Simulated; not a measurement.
# Mn6Ge6Zr, PBE: a self-consistent calculation at fixed positions

Program: an electronic-structure code (development build), plane waves with its own PAW datasets. The cell is strained, with displaced atoms. It was generated, and needn't be a real material.

## Input

Lengths are in Å, energies in eV and positions fractional. Keys for the starting density, mixing and convergence are left out.

```yaml
crystal:
  lattice:
    - [2.582589, 4.56445, -0.02075]
    - [-2.53473, 4.536818, 0.039233]
    - [-0.094535, 0.016818, 8.21303]
  atoms:
    - { symbol: Mn, position: [0.504934, 0.500742, 0.242426] }
    - { symbol: Mn, position: [0.498379, 0.02022, 0.252101] }
    - { symbol: Mn, position: [0.006284, 0.492975, 0.269255] }
    - { symbol: Mn, position: [0.985136, 0.540498, 0.730027] }
    - { symbol: Mn, position: [0.515234, 0.003405, 0.744653] }
    - { symbol: Mn, position: [0.51334, 0.471164, 0.755646] }
    - { symbol: Ge, position: [0.329956, 0.318738, 0.507079] }
    - { symbol: Ge, position: [0.65519, 0.661518, 0.5171] }
    - { symbol: Zr, position: [0.999099, 0.99517, 0.499891] }
    - { symbol: Ge, position: [0.010721, 0.981053, 0.155024] }
    - { symbol: Ge, position: [0.011994, 0.990617, 0.842968] }
    - { symbol: Ge, position: [0.328172, 0.33978, 0.006874] }
    - { symbol: Ge, position: [0.657112, 0.685145, 0.013415] }
kpoints:
  mp_grid: { grid: [4, 4, 3], shift: [0.5, 0.0, 0.5] }
magnetization:
  spin_polarized: false
scf:
  occupations: { method: cold, width: 0.0333 }
  lower_state_search: "off"
hamiltonian:
  pseudopotentials: { kind: paw }
  xc: pbe
basis:
  ecutwfc: 420
```

## Result

- Free energy: -53347.6048 eV per cell, -4103.6619 eV per atom (its zero depends on the PAW datasets)
- Energy extrapolated to zero smearing: -53347.6044 eV per cell
- Valence electrons: 186
- k-points at the start of the run: 24
- Spin: not polarised

Electrons near each atom are the smooth valence density's integral over a sphere (radii in Å: Mn 1.40, Ge 1.40, Zr 1.40). The spheres may overlap, only waves up to 11 Å⁻¹ are summed, and the values aren't ionic charges.

| Atom | Electrons |
|---|---|
| Mn 1 | 14.79 |
| Mn 2 | 14.84 |
| Mn 3 | 14.79 |
| Mn 4 | 14.87 |
| Mn 5 | 14.90 |
| Mn 6 | 14.81 |
| Ge 7 | 13.37 |
| Ge 8 | 13.35 |
| Zr 9 | 9.92 |
| Ge 10 | 13.03 |
| Ge 11 | 13.00 |
| Ge 12 | 13.09 |
| Ge 13 | 13.06 |

Long-wave Fourier components of the smooth valence density, as the integral over the cell of the density times exp(-iG·r), in electrons:

| h k l | d, Å | Re | Im |
|---|---|---|---|
| 0 0 1 | 8.211 | 0.97 | 0.40 |
| 1 1 0 | 4.550 | -17.0 | 5.56 |
| 1 0 0 | 4.480 | -17.5 | 0.49 |
| 0 1 0 | 4.439 | -14.9 | 1.01 |
| 0 0 2 | 4.106 | -28.6 | -7.29 |
| 1 1 1 | 3.987 | 6.10 | 1.38 |
| 1 1 -1 | 3.973 | 11.4 | 1.03 |
| 1 0 -1 | 3.963 | 5.02 | -0.91 |
| 0 1 1 | 3.942 | 3.95 | 2.52 |
| 1 0 1 | 3.903 | -2.20 | -0.99 |
| 0 1 -1 | 3.869 | 8.25 | 1.37 |
| 1 0 -2 | 3.055 | -1.76 | -6.72 |
| 1 1 2 | 3.055 | -1.70 | -2.27 |
| 0 1 2 | 3.048 | 3.79 | 3.10 |

This state isn't known to be the ground state. Spin polarisation was switched off, and a magnetic state may lie much lower.
